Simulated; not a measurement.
# ZnAu, a composed functional: a self-consistent calculation at fixed positions

Program: an electronic-structure code (development build), plane waves with its own PAW datasets. The cell is a known structure type with other elements put in, at an estimated volume. It was generated, and needn't be a real material.

## Input

Lengths are in Å, energies in eV and positions fractional. Keys for the starting density, mixing and convergence are left out.

```yaml
crystal:
  lattice:
    - [3.213781, 0.0, 0.0]
    - [0.0, 3.213781, 0.0]
    - [0.0, 0.0, 3.213781]
  atoms:
    - { symbol: Zn, position: [0.5, 0.5, 0.5] }
    - { symbol: Au, position: [0.0, 0.0, 0.0] }
kpoints:
  mp_grid: { grid: [6, 6, 6], shift: [0.5, 0.5, 0.5] }
magnetization:
  spin_polarized: false
scf:
  occupations: { method: fermi_dirac }
  lower_state_search: "off"
hamiltonian:
  pseudopotentials: { kind: paw }
  xc: { exchange: r2scan, correlation: pbesol }
basis:
  ecutwfc: 500
```

## Result

- Free energy: -16508.5231 eV per cell, -8254.2615 eV per atom (its zero depends on the PAW datasets)
- Energy extrapolated to zero smearing: -16508.5177 eV per cell
- Valence electrons: 31
- k-points at the start of the run: 10
- Spin: not polarised

Electrons near each atom are the smooth valence density's integral over a sphere (radii in Å: Zn 1.40, Au 1.40). The spheres may overlap, only waves up to 11 Å⁻¹ are summed, and the values aren't ionic charges.

| Atom | Electrons |
|---|---|
| Zn 1 | 11.19 |
| Au 2 | 17.87 |

Long-wave Fourier components of the smooth valence density, as its integral over the cell times exp(-iG·r), in electrons:

| h k l | d, Å | Re | Im |
|---|---|---|---|
| 0 0 1 | 3.214 | 3.70 | 0.00 |
| 0 1 0 | 3.214 | 3.70 | 0.00 |
| 1 0 0 | 3.214 | 3.70 | 0.00 |
| 0 1 1 | 2.272 | 15.6 | 0.00 |
| 0 1 -1 | 2.272 | 15.6 | 0.00 |
| 1 0 1 | 2.272 | 15.6 | 0.00 |
| 1 0 -1 | 2.272 | 15.6 | 0.00 |
| 1 1 0 | 2.272 | 15.6 | 0.00 |
| 1 -1 0 | 2.272 | 15.6 | 0.00 |
| 1 1 1 | 1.855 | 0.15 | 0.00 |
| 1 1 -1 | 1.855 | 0.15 | 0.00 |
| 1 -1 1 | 1.855 | 0.15 | 0.00 |
| 1 -1 -1 | 1.855 | 0.15 | 0.00 |
| 0 0 2 | 1.607 | 9.81 | 0.00 |

This state isn't known to be the ground state.
